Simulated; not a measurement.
# LaGa2Co2, PBE: a self-consistent calculation at fixed positions

Program: an electronic-structure code (development build), plane waves with its own PAW datasets. The cell is disordered. It was generated, and needn't be a real material.

## Input

Lengths are in Å, energies in eV and positions fractional. Keys for the starting density, mixing and convergence are left out.

```yaml
crystal:
  lattice:
    - [4.94818, 0.018982, -0.402605]
    - [0.066061, 4.356576, -0.538431]
    - [-0.433754, 0.375236, 4.298401]
  atoms:
    - { symbol: La, position: [0.683553, 0.79859, 0.696696] }
    - { symbol: Ga, position: [0.331386, 0.300642, 0.436435] }
    - { symbol: Ga, position: [0.688207, 0.320899, 0.141351] }
    - { symbol: Co, position: [0.230687, 0.517388, 0.913321] }
    - { symbol: Co, position: [0.073138, 0.855827, 0.287138] }
kpoints:
  mp_grid: { grid: [4, 4, 4], shift: [0.0, 0.5, 0.5] }
magnetization:
  spin_polarized: false
scf:
  occupations: { method: fermi_dirac }
  lower_state_search: "off"
hamiltonian:
  pseudopotentials: { kind: paw }
  xc: pbe
basis:
  ecutwfc: 420
```

## Result

- Free energy: -24067.4953 eV per cell, -4813.4991 eV per atom (its zero depends on the PAW datasets)
- Energy extrapolated to zero smearing: -24067.3793 eV per cell
- Valence electrons: 71
- k-points at the start of the run: 32
- Spin: not polarised

Electrons near each atom are the smooth valence density's integral over a sphere (radii in Å: La 1.40, Ga 1.40, Co 1.39). The spheres may overlap, only waves up to 11 Å⁻¹ are summed, and the values aren't ionic charges.

| Atom | Electrons |
|---|---|
| La 1 | 8.35 |
| Ga 2 | 12.39 |
| Ga 3 | 12.19 |
| Co 4 | 16.62 |
| Co 5 | 16.53 |

Long-wave Fourier components of the smooth valence density, as its integral over the cell times exp(-iG·r), in electrons:

| h k l | d, Å | Re | Im |
|---|---|---|---|
| 1 0 0 | 4.883 | 2.71 | -14.4 |
| 0 1 0 | 4.386 | -11.5 | -0.48 |
| 0 0 1 | 4.264 | 3.87 | -12.9 |
| 1 0 -1 | 3.541 | 0.93 | 10.2 |
| 1 1 0 | 3.300 | 10.2 | 24.8 |
| 1 -1 0 | 3.227 | 6.06 | -5.90 |
| 0 1 -1 | 3.108 | -8.42 | 9.30 |
| 0 1 1 | 3.009 | -17.2 | -8.40 |
| 1 0 1 | 2.960 | 2.27 | -5.32 |
| 1 1 -1 | 2.815 | 8.16 | 21.6 |
| 1 -1 -1 | 2.698 | 9.91 | 9.64 |
| 1 -1 1 | 2.464 | -37.2 | 8.45 |
| 1 1 1 | 2.443 | 9.63 | -13.6 |
| 2 0 0 | 2.441 | -15.7 | -12.2 |

This state isn't known to be the ground state.
